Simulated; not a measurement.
# Te4CdAl2, a composed functional: a self-consistent calculation at fixed positions

Program: an electronic-structure code (development build), plane waves with its own PAW datasets. The cell is a known structure type with other elements put in, then strained and with its atoms displaced. It was generated, and needn't be a real material.

## Input

Lengths are in Å, energies in eV and positions fractional. Keys for the starting density, mixing and convergence are left out.

```yaml
crystal:
  lattice:
    - [0.003058, 6.277337, 0.095888]
    - [6.059529, 0.003058, -0.05774]
    - [3.084841, 3.051272, -5.794259]
  atoms:
    - { symbol: Te, position: [0.357772, 0.37131, 0.741796] }
    - { symbol: Te, position: [0.639265, 0.146764, 0.262079] }
    - { symbol: Te, position: [0.915346, 0.869027, 0.733469] }
    - { symbol: Te, position: [0.115421, 0.636258, 0.251218] }
    - { symbol: Cd, position: [0.517604, 0.486972, 0.983228] }
    - { symbol: Al, position: [0.755893, 0.241085, 0.487444] }
    - { symbol: Al, position: [0.031678, 0.977676, 0.976438] }
kpoints:
  mp_grid: { grid: [3, 4, 3], shift: [0.5, 0.5, 0.0] }
magnetization:
  spin_polarized: false
scf:
  occupations: { method: gaussian, width: 0.0323 }
  lower_state_search: "off"
hamiltonian:
  pseudopotentials: { kind: paw }
  xc: { exchange: r2scan, correlation: pbe }
basis:
  ecutwfc: 500
```

## Result

- Free energy: -37329.2247 eV per cell, -5332.7464 eV per atom (its zero depends on the PAW datasets)
- Energy extrapolated to zero smearing: -37329.2247 eV per cell
- Valence electrons: 90
- k-points at the start of the run: 18
- Spin: not polarised

Electrons near each atom are the smooth valence density's integral over a sphere (radii in Å: Te 1.40, Cd 1.40, Al 1.40). The spheres may overlap, only waves up to 11 Å⁻¹ are summed, and the values aren't ionic charges.

| Atom | Electrons |
|---|---|
| Te 1 | 14.25 |
| Te 2 | 14.37 |
| Te 3 | 14.26 |
| Te 4 | 14.29 |
| Cd 5 | 18.85 |
| Al 6 | 2.19 |
| Al 7 | 2.23 |

Long-wave Fourier components of the smooth valence density, as the integral over the cell of the density times exp(-iG·r), in electrons:

| h k l | d, Å | Re | Im |
|---|---|---|---|
| 0 0 1 | 5.811 | 14.2 | 1.84 |
| 1 0 0 | 5.593 | -11.0 | 1.02 |
| 1 0 1 | 5.452 | -10.7 | -0.90 |
| 0 1 1 | 5.414 | -17.3 | -0.36 |
| 0 1 0 | 5.332 | -16.3 | -3.21 |
| 1 1 1 | 4.362 | 15.8 | -3.48 |
| 1 -1 0 | 4.356 | 15.3 | -8.04 |
| 1 -1 -1 | 3.545 | 14.8 | -46.9 |
| 1 1 0 | 3.501 | 19.7 | 41.6 |
| 1 1 2 | 3.475 | 14.0 | -38.4 |
| 1 -1 1 | 3.429 | 15.5 | 40.2 |
| 1 0 -1 | 3.342 | -17.5 | 0.36 |
| 0 1 2 | 3.292 | -10.2 | -3.80 |
| 1 0 2 | 3.252 | -17.8 | -1.10 |

This state isn't known to be the ground state.
